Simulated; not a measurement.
# Sr2SbMnF6, a composed functional: a self-consistent calculation at fixed positions

Program: an electronic-structure code (development build), plane waves with its own PAW datasets. The cell is a known structure type with other elements put in, then strained and with its atoms displaced. It was generated, and needn't be a real material.

## Input

Lengths are in Å, energies in eV and positions fractional. Keys for the starting density, mixing and convergence are left out.

```yaml
crystal:
  lattice:
    - [0.002529, 5.692338, 0.000463]
    - [5.701268, 0.002529, 0.00562]
    - [2.84781, 2.847097, -4.139979]
  atoms:
    - { symbol: Sr, position: [0.269771, 0.773997, 0.471607] }
    - { symbol: Sr, position: [0.766021, 0.266872, 0.491008] }
    - { symbol: Sb, position: [0.991176, 0.019933, 0.987344] }
    - { symbol: Mn, position: [0.481361, 0.495313, 0.994118] }
    - { symbol: F, position: [0.741064, 0.760898, 0.502935] }
    - { symbol: F, position: [0.250161, 0.244296, 0.537557] }
    - { symbol: F, position: [0.246557, 0.261349, 0.002717] }
    - { symbol: F, position: [0.269405, 0.758049, 0.938274] }
    - { symbol: F, position: [0.801346, 0.767772, 0.931955] }
    - { symbol: F, position: [0.762348, 0.278328, 0.971529] }
kpoints:
  mp_grid: { grid: [2, 2, 3], shift: [0, 0, 0] }
magnetization:
  spin_polarized: false
scf:
  occupations: { method: fermi_dirac, width: 0.0238 }
hamiltonian:
  pseudopotentials: { kind: paw }
  xc: { exchange: pbe, correlation: pbe, exx: { coeff: 0.445 } }
basis:
  ecutwfc: 420
```

## Result

The hybrid ran on the mesh above. Its free energy and density were then corrected to a 4×4×4 mesh, by adding the change that a PBE run showed between the two meshes.

- Free energy: -22331.4293 eV per cell, -2233.1429 eV per atom (its zero depends on the PAW datasets)
- Valence electrons: 92
- k-points at the start of the run: 8
- Spin: not polarised

Electrons near each atom are the smooth valence density's integral over a sphere (radii in Å: Sr 1.40, Sb 1.40, Mn 1.40, F 0.96). The spheres may overlap, only waves up to 11 Å⁻¹ are summed, and the values aren't ionic charges.

| Atom | Electrons |
|---|---|
| Sr 1 | 8.00 |
| Sr 2 | 7.98 |
| Sb 3 | 13.82 |
| Mn 4 | 15.25 |
| F 5 | 6.83 |
| F 6 | 6.87 |
| F 7 | 6.89 |
| F 8 | 6.85 |
| F 9 | 6.83 |
| F 10 | 6.87 |

Long-wave Fourier components of the smooth valence density, as its integral over the cell times exp(-iG·r), in electrons:

| h k l | d, Å | Re | Im |
|---|---|---|---|
| 0 1 0 | 4.701 | -0.92 | -1.65 |
| 0 1 1 | 4.692 | -4.58 | -2.12 |
| 1 0 0 | 4.692 | 0.17 | -1.13 |
| 1 0 1 | 4.691 | 0.19 | -0.49 |
| 0 0 1 | 4.143 | 22.3 | 7.15 |
| 1 1 1 | 4.030 | 22.7 | 3.75 |
| 1 -1 0 | 4.027 | 22.5 | 2.42 |
| 1 1 0 | 2.891 | 16.8 | -0.90 |
| 1 -1 1 | 2.889 | 17.0 | 3.79 |
| 1 1 2 | 2.887 | 16.6 | 7.26 |
| 1 -1 -1 | 2.886 | 16.5 | -1.06 |
| 0 2 1 | 2.851 | 16.9 | -4.17 |
| 2 0 1 | 2.846 | 15.9 | 2.77 |
| 0 1 -1 | 2.488 | -1.50 | -2.26 |

This state isn't known to be the ground state.
